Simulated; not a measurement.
# SrAs3PdRh6, PBE: a self-consistent calculation at fixed positions

Program: an electronic-structure code (development build), plane waves with its own PAW datasets. The cell is a crystal's, with a point defect. It was generated, and needn't be a real material.

## Input

Lengths are in Å, energies in eV and positions fractional. Keys for the starting density, mixing and convergence are left out.

```yaml
crystal:
  lattice:
    - [7.265655, 0.039515, 0.029109]
    - [-3.598606, 6.316877, -0.053276]
    - [0.015426, -0.023694, 3.776455]
  atoms:
    - { symbol: Sr, position: [0.998932, 0.003427, 0.028768] }
    - { symbol: As, position: [0.828077, 0.195891, 0.476527] }
    - { symbol: Pd, position: [0.380205, 0.184521, 0.478755] }
    - { symbol: As, position: [0.809634, 0.63069, 0.533456] }
    - { symbol: Rh, position: [0.541152, 0.460484, 0.007275] }
    - { symbol: Rh, position: [0.923945, 0.465543, 0.020625] }
    - { symbol: Rh, position: [0.516121, 0.057254, 0.001994] }
    - { symbol: As, position: [0.317568, 0.666116, 0.974653] }
    - { symbol: Rh, position: [0.191561, 0.795222, 0.482005] }
    - { symbol: Rh, position: [0.591787, 0.804253, 0.506184] }
    - { symbol: Rh, position: [0.209926, 0.402245, 0.491166] }
kpoints:
  mp_grid: { grid: [3, 3, 5], shift: [0.0, 0.0, 0.0] }
magnetization:
  spin_polarized: false
scf:
  occupations: { method: tetrahedron }
  lower_state_search: "off"
hamiltonian:
  pseudopotentials: { kind: paw }
  xc: pbe
basis:
  ecutwfc: 420
```

## Result

- Free energy: -63505.9295 eV per cell, -5773.2663 eV per atom (its zero depends on the PAW datasets)
- Valence electrons: 175
- k-points at the start of the run: 23
- Spin: not polarised

Electrons near each atom are the smooth valence density's integral over a sphere (radii in Å: Sr 1.40, As 1.40, Pd 1.40, Rh 1.40). The spheres may overlap, only waves up to 11 Å⁻¹ are summed, and the values aren't ionic charges.

| Atom | Electrons |
|---|---|
| Sr 1 | 8.25 |
| As 2 | 14.37 |
| Pd 3 | 17.72 |
| As 4 | 14.44 |
| Rh 5 | 16.35 |
| Rh 6 | 16.42 |
| Rh 7 | 16.37 |
| As 8 | 14.64 |
| Rh 9 | 16.53 |
| Rh 10 | 16.42 |
| Rh 11 | 16.47 |

Long-wave Fourier components of the smooth valence density, as its integral over the cell times exp(-iG·r), in electrons:

| h k l | d, Å | Re | Im |
|---|---|---|---|
| 0 1 0 | 6.336 | -15.3 | 1.56 |
| 1 0 0 | 6.333 | -17.8 | -7.06 |
| 1 -1 0 | 6.273 | -16.7 | -1.71 |
| 0 0 1 | 3.776 | -18.8 | -4.34 |
| 1 1 0 | 3.669 | -9.86 | -0.55 |
| 1 -2 0 | 3.635 | -5.48 | 2.94 |
| 2 -1 0 | 3.633 | -7.86 | 5.25 |
| 0 1 -1 | 3.262 | -4.62 | 0.35 |
| 1 -1 1 | 3.254 | -13.3 | -2.95 |
| 1 0 1 | 3.245 | -10.3 | 2.80 |
| 1 0 -1 | 3.242 | -7.24 | 6.80 |
| 0 1 1 | 3.226 | -16.7 | -4.22 |
| 1 -1 -1 | 3.216 | -11.1 | -6.04 |
| 0 2 0 | 3.168 | -3.20 | -8.64 |

This state isn't known to be the ground state.
